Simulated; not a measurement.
# MoLuSr2O6, PBE +U with spin-orbit coupling: a self-consistent calculation at fixed positions

Program: an electronic-structure code (development build), plane waves with its own PAW datasets. The cell is a known structure type with other elements put in, at an estimated volume. It was generated, and needn't be a real material.

## Input

Lengths are in Å, energies in eV and positions fractional. Keys for the starting density, mixing and convergence are left out.

```yaml
crystal:
  lattice:
    - [0.0, 4.2017791, 4.2017791]
    - [4.2017791, 0.0, 4.2017791]
    - [4.2017791, 4.2017791, 0.0]
  atoms:
    - { symbol: Mo, position: [0.0, 0.0, 0.0] }
    - { symbol: Lu, position: [0.5, 0.5, 0.5] }
    - { symbol: Sr, position: [0.25, 0.25, 0.25] }
    - { symbol: Sr, position: [0.75, 0.75, 0.75] }
    - { symbol: O, position: [0.761793867, 0.238206133, 0.238206133] }
    - { symbol: O, position: [0.238206133, 0.761793867, 0.761793867] }
    - { symbol: O, position: [0.238206133, 0.761793867, 0.238206133] }
    - { symbol: O, position: [0.761793867, 0.238206133, 0.761793867] }
    - { symbol: O, position: [0.238206133, 0.238206133, 0.761793867] }
    - { symbol: O, position: [0.761793867, 0.761793867, 0.238206133] }
kpoints:
  mp_grid: { grid: [4, 4, 4], shift: [0.0, 0.0, 0.0] }
magnetization:
  noncollinear: true
  spin_orbit: true
scf:
  occupations: { method: fermi_dirac }
hamiltonian:
  pseudopotentials: { kind: paw_fr }
  xc: pbe
  hubbard:
    projectors: all-electron-ortho-atomic
    sites: [{ species: Mo, l: d, u: 2.63, j: 0.39 }]
basis:
  ecutwfc: 420
```

## Result

- Free energy: -30210.9869 eV per cell, -3021.0987 eV per atom (its zero depends on the PAW datasets)
- Energy extrapolated to zero smearing: -30210.9210 eV per cell
- Valence electrons: 95
- k-points at the start of the run: 8
- Spin: spinor wavefunctions, with every site's spin moment under 0.01 μB

Electrons near each atom are the smooth valence density's integral over a sphere (radii in Å: Mo 1.40, Lu 1.40, Sr 1.40, O 0.95). The spheres may overlap, only waves up to 11 Å⁻¹ are summed, and the values aren't ionic charges.

| Atom | Electrons |
|---|---|
| Mo 1 | 13.15 |
| Lu 2 | 23.25 |
| Sr 3 | 7.94 |
| Sr 4 | 7.94 |
| O 5 | 5.68 |
| O 6 | 5.68 |
| O 7 | 5.68 |
| O 8 | 5.68 |
| O 9 | 5.68 |
| O 10 | 5.68 |

Eigenvalues of the Hubbard occupation matrices (spin and orbital together):

- Mo 1 4d: 0.36 0.36 0.39 0.39 0.39 0.39 0.48 0.48 0.48 0.48

Long-wave Fourier components of the smooth valence density, as its integral over the cell times exp(-iG·r), in electrons:

| h k l | d, Å | Re | Im |
|---|---|---|---|
| 0 0 1 | 4.852 | -8.04 | 0.00 |
| 0 1 0 | 4.852 | -8.04 | 0.00 |
| 1 0 0 | 4.852 | -8.04 | 0.00 |
| 1 1 1 | 4.852 | -8.04 | 0.00 |
| 0 1 1 | 4.202 | 28.0 | 0.00 |
| 1 0 1 | 4.202 | 28.0 | 0.00 |
| 1 1 0 | 4.202 | 28.0 | 0.00 |
| 0 1 -1 | 2.971 | 24.9 | 0.00 |
| 1 0 -1 | 2.971 | 24.9 | 0.00 |
| 1 1 2 | 2.971 | 24.9 | 0.00 |
| 1 2 1 | 2.971 | 24.9 | 0.00 |
| 1 -1 0 | 2.971 | 24.9 | 0.00 |
| 2 1 1 | 2.971 | 24.9 | 0.00 |
| 0 1 2 | 2.534 | -9.84 | 0.00 |

A later search on this cell and these settings reached a state 21 meV per atom lower, so the state above isn't the ground state.
